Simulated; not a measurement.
# Re2F8O4H2, a composed functional: a self-consistent calculation at fixed positions

Program: an electronic-structure code (development build), plane waves with its own PAW datasets. The cell is a known structure type with other elements put in, at an estimated volume. It was generated, and needn't be a real material.

## Input

Lengths are in Å, energies in eV and positions fractional. Keys for the starting density, mixing and convergence are left out.

```yaml
crystal:
  lattice:
    - [4.63474491, 0.0, 0.0]
    - [0.0, 4.63474491, 0.0]
    - [0.0, 0.0, 8.70669234]
  atoms:
    - { symbol: Re, position: [0.0, 0.5, 0.77478] }
    - { symbol: Re, position: [0.5, 0.0, 0.22522] }
    - { symbol: F, position: [0.2239, 0.2761, 0.2565] }
    - { symbol: F, position: [0.2761, 0.7761, 0.7435] }
    - { symbol: F, position: [0.7761, 0.7239, 0.2565] }
    - { symbol: F, position: [0.7239, 0.2239, 0.7435] }
    - { symbol: F, position: [0.1851, 0.3149, 0.5975] }
    - { symbol: F, position: [0.3149, 0.8149, 0.4025] }
    - { symbol: F, position: [0.8149, 0.6851, 0.5975] }
    - { symbol: F, position: [0.6851, 0.1851, 0.4025] }
    - { symbol: O, position: [0.1926, 0.3074, 0.896] }
    - { symbol: O, position: [0.3074, 0.8074, 0.104] }
    - { symbol: O, position: [0.8074, 0.6926, 0.896] }
    - { symbol: O, position: [0.6926, 0.1926, 0.104] }
    - { symbol: H, position: [0.0, 0.5, 0.4148] }
    - { symbol: H, position: [0.5, 0.0, 0.5852] }
kpoints:
  mp_grid: { grid: [4, 4, 2], shift: [0.0, 0.0, 0.0] }
magnetization:
  spin_polarized: false
scf:
  occupations: { method: methfessel_paxton, width: 0.0143 }
  lower_state_search: "off"
hamiltonian:
  pseudopotentials: { kind: paw }
  xc: { exchange: r2scan, correlation: pbesol }
total_charge: -2
basis:
  ecutwfc: 500
```

## Result

- Free energy: -30568.6968 eV per cell, -1910.5435 eV per atom (its zero depends on the PAW datasets)
- Energy extrapolated to zero smearing: -30568.6966 eV per cell
- Valence electrons: 114
- k-points at the start of the run: 12
- Spin: not polarised

Electrons near each atom are the smooth valence density's integral over a sphere (radii in Å: Re 1.40, F 0.96, O 0.95, H 0.66). The spheres may overlap, only waves up to 11 Å⁻¹ are summed, and the values aren't ionic charges.

| Atom | Electrons |
|---|---|
| Re 1 | 16.19 |
| Re 2 | 16.19 |
| F 3 | 6.84 |
| F 4 | 6.84 |
| F 5 | 6.84 |
| F 6 | 6.84 |
| F 7 | 6.79 |
| F 8 | 6.79 |
| F 9 | 6.79 |
| F 10 | 6.79 |
| O 11 | 5.91 |
| O 12 | 5.91 |
| O 13 | 5.91 |
| O 14 | 5.91 |
| H 15 | 0.40 |
| H 16 | 0.40 |

Long-wave Fourier components of the smooth valence density, as its integral over the cell times exp(-iG·r), in electrons:

| h k l | d, Å | Re | Im |
|---|---|---|---|
| 0 0 1 | 8.707 | -2.38 | 0.00 |
| 0 0 2 | 4.353 | -30.2 | 0.00 |
| 0 1 1 | 4.091 | 0.00 | -25.4 |
| 0 1 -1 | 4.091 | 0.00 | 25.4 |
| 1 0 1 | 4.091 | 0.00 | 25.4 |
| 1 0 -1 | 4.091 | 0.00 | -25.4 |
| 1 1 0 | 3.277 | -25.0 | 0.00 |
| 1 -1 0 | 3.277 | -25.0 | 0.00 |
| 0 1 2 | 3.173 | 0.00 | -4.35 |
| 0 1 -2 | 3.173 | 0.00 | 4.35 |
| 1 0 2 | 3.173 | 0.00 | 4.35 |
| 1 0 -2 | 3.173 | 0.00 | -4.35 |
| 1 1 1 | 3.067 | -0.67 | 1.03 |
| 1 1 -1 | 3.067 | -0.67 | -1.03 |

This state isn't known to be the ground state.
